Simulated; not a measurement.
# Cu2Se2, PBE: a self-consistent calculation at fixed positions

Program: an electronic-structure code (development build), plane waves with its own PAW datasets. The cell is a known structure type with other elements put in, then strained and with its atoms displaced. It was generated, and needn't be a real material.

## Input

Lengths are in Å, energies in eV and positions fractional. Keys for the starting density, mixing and convergence are left out.

```yaml
crystal:
  lattice:
    - [2.987705, -0.020626, -0.039993]
    - [-0.026751, 3.907582, 0.010023]
    - [-0.088174, 0.017039, 6.57844]
  atoms:
    - { symbol: Cu, position: [0.20315, 0.713927, 0.435909] }
    - { symbol: Cu, position: [0.606357, 0.143945, 0.55332] }
    - { symbol: Se, position: [0.197535, 0.225151, 0.158025] }
    - { symbol: Se, position: [0.832738, 0.667474, 0.78399] }
kpoints:
  mp_grid: { grid: [6, 5, 3], shift: [0.5, 0.0, 0.5] }
magnetization:
  spin_polarized: false
scf:
  occupations: { method: fermi_dirac, width: 0.0278 }
  lower_state_search: "off"
hamiltonian:
  pseudopotentials: { kind: paw }
  xc: pbe
basis:
  ecutwfc: 420
```

## Result

- Free energy: -24187.9153 eV per cell, -6046.9788 eV per atom (its zero depends on the PAW datasets)
- Energy extrapolated to zero smearing: -24187.9116 eV per cell
- Valence electrons: 70
- k-points at the start of the run: 45
- Spin: not polarised

Electrons near each atom are the smooth valence density's integral over a sphere (radii in Å: Cu 1.40, Se 1.40). The spheres may overlap, only waves up to 11 Å⁻¹ are summed, and the values aren't ionic charges.

| Atom | Electrons |
|---|---|
| Cu 1 | 18.57 |
| Cu 2 | 18.59 |
| Se 3 | 14.75 |
| Se 4 | 14.86 |

Long-wave Fourier components of the smooth valence density, as the integral over the cell of the density times exp(-iG·r), in electrons:

| h k l | d, Å | Re | Im |
|---|---|---|---|
| 0 0 1 | 6.577 | -22.1 | 0.88 |
| 0 1 0 | 3.907 | 2.13 | 1.54 |
| 0 1 1 | 3.366 | -15.6 | -9.14 |
| 0 1 -1 | 3.352 | 3.62 | -3.80 |
| 0 0 2 | 3.288 | 7.28 | -4.26 |
| 1 0 0 | 2.987 | 1.66 | -5.73 |
| 1 0 -1 | 2.747 | 34.3 | 3.72 |
| 1 0 1 | 2.692 | -15.1 | -2.22 |
| 0 1 2 | 2.522 | -19.7 | -13.5 |
| 0 1 -2 | 2.510 | 35.8 | 7.61 |
| 1 -1 0 | 2.389 | -11.7 | -10.2 |
| 1 1 0 | 2.357 | -5.95 | 14.9 |
| 1 -1 -1 | 2.263 | 19.2 | 4.74 |
| 1 0 -2 | 2.241 | -12.9 | -13.6 |

This state isn't known to be the ground state.
